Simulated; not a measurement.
# Ge4, PBE: a self-consistent calculation at fixed positions

Program: an electronic-structure code (development build), plane waves with its own PAW datasets. The cell is a known structure type with other elements put in, then strained and with its atoms displaced. It was generated, and needn't be a real material.

## Input

Lengths are in Å, energies in eV and positions fractional. Keys for the starting density, mixing and convergence are left out.

```yaml
crystal:
  lattice:
    - [4.394728, -0.048466, -0.07975]
    - [-0.048466, 4.319639, -0.117018]
    - [-0.076477, -0.112215, 4.132548]
  atoms:
    - { symbol: Ge, position: [0.009432, 0.54985, 0.473565] }
    - { symbol: Ge, position: [0.513215, 0.034885, 0.497478] }
    - { symbol: Ge, position: [0.989489, 0.972632, 0.978364] }
    - { symbol: Ge, position: [0.486911, 0.542705, 0.021113] }
kpoints:
  mp_grid: { grid: [4, 4, 4], shift: [0.5, 0.0, 0.0] }
magnetization:
  spin_polarized: false
scf:
  occupations: { method: methfessel_paxton, width: 0.0493 }
  lower_state_search: "off"
hamiltonian:
  pseudopotentials: { kind: paw }
  xc: pbe
basis:
  ecutwfc: 420
```

## Result

- Free energy: -17178.5850 eV per cell, -4294.6463 eV per atom (its zero depends on the PAW datasets)
- Energy extrapolated to zero smearing: -17178.5849 eV per cell
- Valence electrons: 56
- k-points at the start of the run: 32
- Spin: not polarised

Electrons near each atom are the smooth valence density's integral over a sphere (radii in Å: Ge 1.40). The spheres may overlap, only waves up to 11 Å⁻¹ are summed, and the values aren't ionic charges.

| Atom | Electrons |
|---|---|
| Ge 1 | 12.73 |
| Ge 2 | 12.69 |
| Ge 3 | 12.76 |
| Ge 4 | 12.68 |

Long-wave Fourier components of the smooth valence density, as its integral over the cell times exp(-iG·r), in electrons:

| h k l | d, Å | Re | Im |
|---|---|---|---|
| 1 0 0 | 4.392 | 0.05 | 0.08 |
| 0 1 0 | 4.314 | 0.52 | 6.00 |
| 0 0 1 | 4.126 | -0.04 | -2.00 |
| 1 -1 0 | 3.115 | -0.23 | -1.47 |
| 0 1 -1 | 3.067 | -0.73 | -0.56 |
| 1 0 -1 | 3.065 | 0.40 | -1.54 |
| 1 1 0 | 3.042 | 0.68 | 6.93 |
| 1 0 1 | 2.952 | -0.16 | 0.73 |
| 0 1 1 | 2.903 | 0.41 | 7.06 |
| 1 1 -1 | 2.527 | 32.9 | -6.72 |
| 1 -1 1 | 2.502 | 33.3 | 6.91 |
| 1 -1 -1 | 2.471 | 32.7 | 3.68 |
| 1 1 1 | 2.376 | 31.6 | -3.60 |
| 2 0 0 | 2.196 | 31.0 | 0.09 |

This state isn't known to be the ground state.
